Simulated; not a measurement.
# Rb2Er3Se4, r2SCAN: a self-consistent calculation at fixed positions

Program: an electronic-structure code (development build), plane waves with its own PAW datasets. The cell is a known structure type with other elements put in, at an estimated volume. It was generated, and needn't be a real material.

## Input

Lengths are in Å, energies in eV and positions fractional. Keys for the starting density, mixing and convergence are left out.

```yaml
crystal:
  lattice:
    - [-3.45906699, 5.86796261, 0.0]
    - [3.45906699, 0.0, 7.19962266]
    - [3.45906699, 5.86796261, 0.0]
  atoms:
    - { symbol: Rb, position: [0.343, 0.686, 0.657] }
    - { symbol: Rb, position: [0.657, 0.314, 0.343] }
    - { symbol: Er, position: [0.0, 0.0, 0.0] }
    - { symbol: Se, position: [0.29, 0.24, 0.05] }
    - { symbol: Se, position: [0.95, 0.24, 0.71] }
    - { symbol: Se, position: [0.71, 0.76, 0.95] }
    - { symbol: Se, position: [0.05, 0.76, 0.29] }
    - { symbol: Er, position: [0.0, 0.0, 0.5] }
    - { symbol: Er, position: [0.5, 0.0, 0.0] }
kpoints:
  mp_grid: { grid: [3, 3, 3], shift: [0.0, 0.5, 0.0] }
magnetization:
  spin_polarized: false
scf:
  occupations: { method: gaussian, width: 0.0312 }
  lower_state_search: standard
hamiltonian:
  pseudopotentials: { kind: paw }
  xc: r2scan
basis:
  ecutwfc: 500
```

## Result

- Free energy: -64769.0479 eV per cell, -7196.5609 eV per atom (its zero depends on the PAW datasets)
- Energy extrapolated to zero smearing: -64769.0170 eV per cell
- Valence electrons: 148
- k-points at the start of the run: 8
- Spin: not polarised

Electrons near each atom are the smooth valence density's integral over a sphere (radii in Å: Rb 1.40, Er 1.40, Se 1.40). The spheres may overlap, only waves up to 11 Å⁻¹ are summed, and the values aren't ionic charges.

| Atom | Electrons |
|---|---|
| Rb 1 | 7.43 |
| Rb 2 | 7.43 |
| Er 3 | 20.22 |
| Se 4 | 15.27 |
| Se 5 | 15.27 |
| Se 6 | 15.27 |
| Se 7 | 15.27 |
| Er 8 | 20.26 |
| Er 9 | 20.26 |

Long-wave Fourier components of the smooth valence density, as its integral over the cell times exp(-iG·r), in electrons:

| h k l | d, Å | Re | Im |
|---|---|---|---|
| 0 1 0 | 7.200 | 58.0 | 0.00 |
| 1 0 1 | 5.868 | -36.3 | 0.00 |
| 0 0 1 | 5.507 | 31.5 | 0.00 |
| 0 1 1 | 5.507 | 31.5 | 0.00 |
| 1 0 0 | 5.507 | 31.5 | 0.00 |
| 1 -1 0 | 5.507 | 31.5 | 0.00 |
| 1 1 1 | 4.549 | -24.3 | 0.00 |
| 1 -1 1 | 4.549 | -24.3 | 0.00 |
| 0 1 -1 | 3.738 | 11.6 | 0.00 |
| 0 2 1 | 3.738 | 11.6 | 0.00 |
| 1 1 0 | 3.738 | 11.6 | 0.00 |
| 1 -2 0 | 3.738 | 11.6 | 0.00 |
| 0 2 0 | 3.600 | -6.97 | 0.00 |
| 1 -1 -1 | 3.459 | 42.0 | 0.00 |

This state isn't known to be the ground state.
